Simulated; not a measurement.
# F6KRb2Bi, PBE: a self-consistent calculation at fixed positions

Program: an electronic-structure code (development build), plane waves with its own PAW datasets. The cell is disordered. It was generated, and needn't be a real material.

## Input

Lengths are in Å, energies in eV and positions fractional. Keys for the starting density, mixing and convergence are left out.

```yaml
crystal:
  lattice:
    - [5.783736, -0.373545, 0.748789]
    - [-0.665845, 5.456003, 0.270555]
    - [-1.021344, 0.042679, 6.509336]
  atoms:
    - { symbol: F, position: [0.94393, 0.968771, 0.920874] }
    - { symbol: F, position: [0.860333, 0.760892, 0.729691] }
    - { symbol: F, position: [0.987973, 0.697339, 0.064494] }
    - { symbol: F, position: [0.835244, 0.903795, 0.193227] }
    - { symbol: F, position: [0.223899, 0.223714, 0.02496] }
    - { symbol: F, position: [0.706759, 0.762287, 0.495409] }
    - { symbol: K, position: [0.183573, 0.803981, 0.428729] }
    - { symbol: Rb, position: [0.460566, 0.819207, 0.93103] }
    - { symbol: Rb, position: [0.678137, 0.329195, 0.291848] }
    - { symbol: Bi, position: [0.976319, 0.374573, 0.777457] }
kpoints:
  mp_grid: { grid: [3, 4, 3], shift: [0.0, 0.0, 0.5] }
magnetization:
  spin_polarized: false
scf:
  occupations: { method: fermi_dirac }
  lower_state_search: "off"
hamiltonian:
  pseudopotentials: { kind: paw }
  xc: pbe
basis:
  ecutwfc: 420
```

## Result

- Free energy: -25313.0948 eV per cell, -2531.3095 eV per atom (its zero depends on the PAW datasets)
- Energy extrapolated to zero smearing: -25313.0248 eV per cell
- Valence electrons: 84
- k-points at the start of the run: 19
- Spin: not polarised

Electrons near each atom are the smooth valence density's integral over a sphere (radii in Å: F 0.96, K 1.40, Rb 1.40, Bi 1.40). The spheres may overlap, only waves up to 11 Å⁻¹ are summed, and the values aren't ionic charges.

| Atom | Electrons |
|---|---|
| F 1 | 6.65 |
| F 2 | 6.65 |
| F 3 | 6.65 |
| F 4 | 6.63 |
| F 5 | 6.64 |
| F 6 | 6.62 |
| K 7 | 7.84 |
| Rb 8 | 7.47 |
| Rb 9 | 7.46 |
| Bi 10 | 12.66 |

Long-wave Fourier components of the smooth valence density, as its integral over the cell times exp(-iG·r), in electrons:

| h k l | d, Å | Re | Im |
|---|---|---|---|
| 0 0 1 | 6.571 | 13.7 | 4.78 |
| 1 0 0 | 5.751 | 24.9 | 13.1 |
| 0 1 0 | 5.403 | 5.32 | 16.4 |
| 1 0 -1 | 4.359 | 8.68 | -16.1 |
| 1 -1 0 | 4.335 | 7.28 | -2.21 |
| 0 1 1 | 4.325 | 6.56 | -11.7 |
| 1 0 1 | 4.297 | 9.48 | 4.46 |
| 0 1 -1 | 4.037 | 4.55 | -0.82 |
| 1 -1 -1 | 3.736 | 15.8 | 6.32 |
| 1 1 0 | 3.633 | -9.11 | 3.24 |
| 1 -1 1 | 3.512 | -3.98 | 1.71 |
| 0 0 2 | 3.285 | 2.66 | 6.95 |
| 1 1 1 | 3.232 | 5.50 | -8.89 |
| 1 1 -1 | 3.129 | -14.8 | 13.7 |

This state isn't known to be the ground state.
